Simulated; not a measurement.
# F4Se4Rb6, r2SCAN: a self-consistent calculation at fixed positions

Program: an electronic-structure code (development build), plane waves with its own PAW datasets. The cell is a known structure type with other elements put in, at an estimated volume. It was generated, and needn't be a real material.

## Input

Lengths are in Å, energies in eV and positions fractional. Keys for the starting density, mixing and convergence are left out.

```yaml
crystal:
  lattice:
    - [-4.589039, 4.589039, 4.589039]
    - [4.589039, -4.589039, 4.589039]
    - [4.589039, 4.589039, -4.589039]
  atoms:
    - { symbol: F, position: [0.08, 0.08, 0.08] }
    - { symbol: F, position: [0.5, 0.0, 0.42] }
    - { symbol: F, position: [0.42, 0.5, 0.0] }
    - { symbol: F, position: [0.0, 0.42, 0.5] }
    - { symbol: Se, position: [0.576, 0.576, 0.576] }
    - { symbol: Se, position: [0.5, 0.0, 0.924] }
    - { symbol: Se, position: [0.924, 0.5, 0.0] }
    - { symbol: Se, position: [0.0, 0.924, 0.5] }
    - { symbol: Rb, position: [0.25, 0.578, 0.328] }
    - { symbol: Rb, position: [0.75, 0.922, 0.172] }
    - { symbol: Rb, position: [0.328, 0.25, 0.578] }
    - { symbol: Rb, position: [0.172, 0.75, 0.922] }
    - { symbol: Rb, position: [0.578, 0.328, 0.25] }
    - { symbol: Rb, position: [0.922, 0.172, 0.75] }
kpoints:
  mp_grid: { grid: [3, 3, 3], shift: [0.0, 0.0, 0.0] }
magnetization:
  spin_polarized: false
scf:
  occupations: { method: fermi_dirac }
  lower_state_search: "off"
hamiltonian:
  pseudopotentials: { kind: paw }
  xc: r2scan
basis:
  ecutwfc: 500
```

## Result

- Free energy: -44819.6736 eV per cell, -3201.4053 eV per atom (its zero depends on the PAW datasets)
- Energy extrapolated to zero smearing: -44819.4552 eV per cell
- Valence electrons: 146
- k-points at the start of the run: 4
- Spin: not polarised

Electrons near each atom are the smooth valence density's integral over a sphere (radii in Å: F 0.96, Se 1.40, Rb 1.40). The spheres may overlap, only waves up to 11 Å⁻¹ are summed, and the values aren't ionic charges.

| Atom | Electrons |
|---|---|
| F 1 | 6.66 |
| F 2 | 6.66 |
| F 3 | 6.66 |
| F 4 | 6.66 |
| Se 5 | 14.89 |
| Se 6 | 14.89 |
| Se 7 | 14.89 |
| Se 8 | 14.89 |
| Rb 9 | 7.56 |
| Rb 10 | 7.56 |
| Rb 11 | 7.56 |
| Rb 12 | 7.56 |
| Rb 13 | 7.56 |
| Rb 14 | 7.56 |

Long-wave Fourier components of the smooth valence density, as its integral over the cell times exp(-iG·r), in electrons:

| h k l | d, Å | Re | Im |
|---|---|---|---|
| 0 0 1 | 6.490 | 0.00 | 0.77 |
| 0 1 0 | 6.490 | 0.00 | 0.77 |
| 0 1 -1 | 6.490 | 0.00 | -0.77 |
| 1 0 0 | 6.490 | 0.00 | 0.77 |
| 1 0 -1 | 6.490 | 0.00 | 0.77 |
| 1 -1 0 | 6.490 | 0.00 | -0.77 |
| 1 -1 -1 | 4.589 | -31.3 | 0.00 |
| 1 1 -1 | 4.589 | -31.3 | 0.00 |
| 1 -1 1 | 4.589 | -31.3 | 0.00 |
| 1 0 -2 | 3.747 | -0.69 | 0.97 |
| 1 -2 0 | 3.747 | 0.69 | -0.97 |
| 1 -2 1 | 3.747 | -0.69 | 0.97 |
| 2 -1 0 | 3.747 | -0.69 | -0.97 |
| 2 -1 -1 | 3.747 | -0.69 | -0.97 |

This state isn't known to be the ground state.
